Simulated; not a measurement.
# Pt3La, a composed functional: a self-consistent calculation at fixed positions

Program: an electronic-structure code (development build), plane waves with its own PAW datasets. The cell matches entry 2310234 of the Crystallography Open Database, at 0.989 times its volume per atom.

## Input

Lengths are in Å, energies in eV and positions fractional. Keys for the starting density, mixing and convergence are left out.

```yaml
crystal:
  lattice:
    - [4.05996895, 0.0, 0.0]
    - [0.0, 4.05996895, 0.0]
    - [0.0, 0.0, 4.05996895]
  atoms:
    - { symbol: Pt, position: [0.0, 0.5, 0.5] }
    - { symbol: Pt, position: [0.5, 0.0, 0.5] }
    - { symbol: Pt, position: [0.5, 0.5, 0.0] }
    - { symbol: La, position: [0.0, 0.0, 0.0] }
kpoints:
  mp_grid: { grid: [5, 5, 5], shift: [0.5, 0.5, 0.5] }
magnetization:
  spin_polarized: false
scf:
  occupations: { method: gaussian, width: 0.2568 }
  lower_state_search: "off"
hamiltonian:
  pseudopotentials: { kind: paw }
  xc: { exchange: rpw86, correlation: pbe }
basis:
  ecutwfc: 420
```

## Result

- Free energy: -44112.5575 eV per cell, -11028.1394 eV per atom (its zero depends on the PAW datasets)
- Energy extrapolated to zero smearing: -44112.5181 eV per cell
- Valence electrons: 65
- k-points at the start of the run: 10
- Spin: not polarised

Electrons near each atom are the smooth valence density's integral over a sphere (radii in Å: Pt 1.40, La 1.40). The spheres may overlap, only waves up to 11 Å⁻¹ are summed, and the values aren't ionic charges.

| Atom | Electrons |
|---|---|
| Pt 1 | 17.16 |
| Pt 2 | 17.16 |
| Pt 3 | 17.16 |
| La 4 | 8.71 |

Long-wave Fourier components of the smooth valence density, as its integral over the cell times exp(-iG·r), in electrons:

| h k l | d, Å | Re | Im |
|---|---|---|---|
| 0 0 1 | 4.060 | -7.33 | 0.00 |
| 0 1 0 | 4.060 | -7.33 | 0.00 |
| 1 0 0 | 4.060 | -7.33 | 0.00 |
| 0 1 1 | 2.871 | -6.67 | 0.00 |
| 0 1 -1 | 2.871 | -6.67 | 0.00 |
| 1 0 1 | 2.871 | -6.67 | 0.00 |
| 1 0 -1 | 2.871 | -6.67 | 0.00 |
| 1 1 0 | 2.871 | -6.67 | 0.00 |
| 1 -1 0 | 2.871 | -6.67 | 0.00 |
| 1 1 1 | 2.344 | 26.9 | 0.00 |
| 1 1 -1 | 2.344 | 26.9 | 0.00 |
| 1 -1 1 | 2.344 | 26.9 | 0.00 |
| 1 -1 -1 | 2.344 | 26.9 | 0.00 |
| 0 0 2 | 2.030 | 21.1 | 0.00 |

This state isn't known to be the ground state.
